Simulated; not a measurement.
# O8W2Co2, PBE: a self-consistent calculation at fixed positions

Program: an electronic-structure code (development build), plane waves with its own PAW datasets. The cell is strained, with displaced atoms. It was generated, and needn't be a real material.

## Input

Lengths are in Å, energies in eV and positions fractional. Keys for the starting density, mixing and convergence are left out.

```yaml
crystal:
  lattice:
    - [4.676139, 0.057272, 0.031282]
    - [0.069751, 5.718713, 0.035829]
    - [0.033169, 0.031194, 4.875417]
  atoms:
    - { symbol: O, position: [0.259541, 0.361698, 0.389065] }
    - { symbol: O, position: [0.719191, 0.373112, 0.093178] }
    - { symbol: O, position: [0.74072, 0.627279, 0.606467] }
    - { symbol: O, position: [0.252637, 0.62378, 0.8919] }
    - { symbol: W, position: [0.975175, 0.179656, 0.2639] }
    - { symbol: W, position: [0.988128, 0.834448, 0.731544] }
    - { symbol: O, position: [0.217266, 0.113527, 0.926085] }
    - { symbol: O, position: [0.780036, 0.102005, 0.57015] }
    - { symbol: O, position: [0.757972, 0.885631, 0.062029] }
    - { symbol: O, position: [0.218569, 0.900245, 0.421413] }
    - { symbol: Co, position: [0.486624, 0.672632, 0.245541] }
    - { symbol: Co, position: [0.489915, 0.33357, 0.735524] }
kpoints:
  mp_grid: { grid: [4, 3, 4], shift: [0.5, 0.0, 0.5] }
magnetization:
  spin_polarized: false
scf:
  occupations: { method: fermi_dirac }
  lower_state_search: "off"
hamiltonian:
  pseudopotentials: { kind: paw }
  xc: pbe
basis:
  ecutwfc: 420
```

## Result

- Free energy: -35559.4966 eV per cell, -2963.2914 eV per atom (its zero depends on the PAW datasets)
- Energy extrapolated to zero smearing: -35559.3623 eV per cell
- Valence electrons: 110
- k-points at the start of the run: 24
- Spin: not polarised

Electrons near each atom are the smooth valence density's integral over a sphere (radii in Å: O 0.95, W 1.40, Co 1.39). The spheres may overlap, only waves up to 11 Å⁻¹ are summed, and the values aren't ionic charges.

| Atom | Electrons |
|---|---|
| O 1 | 5.74 |
| O 2 | 5.74 |
| O 3 | 5.75 |
| O 4 | 5.70 |
| W 5 | 13.62 |
| W 6 | 13.61 |
| O 7 | 5.70 |
| O 8 | 5.92 |
| O 9 | 5.73 |
| O 10 | 5.81 |
| Co 11 | 16.62 |
| Co 12 | 16.65 |

Long-wave Fourier components of the smooth valence density, as its integral over the cell times exp(-iG·r), in electrons:

| h k l | d, Å | Re | Im |
|---|---|---|---|
| 0 1 0 | 5.717 | -2.32 | -0.52 |
| 0 0 1 | 4.875 | -2.41 | 0.33 |
| 1 0 0 | 4.675 | -7.40 | 0.11 |
| 0 1 1 | 3.732 | 3.91 | 1.19 |
| 0 1 -1 | 3.687 | -6.28 | 1.45 |
| 1 1 0 | 3.663 | 24.4 | 1.37 |
| 1 -1 0 | 3.577 | 24.4 | 2.06 |
| 1 0 1 | 3.397 | -2.08 | 0.93 |
| 1 0 -1 | 3.352 | -1.38 | -0.74 |
| 1 1 1 | 2.954 | -33.4 | -3.21 |
| 1 1 -1 | 2.903 | 31.0 | 0.76 |
| 1 -1 1 | 2.887 | 30.2 | 5.16 |
| 1 -1 -1 | 2.880 | -33.3 | -2.15 |
| 0 2 0 | 2.858 | -17.7 | 1.08 |

This state isn't known to be the ground state.
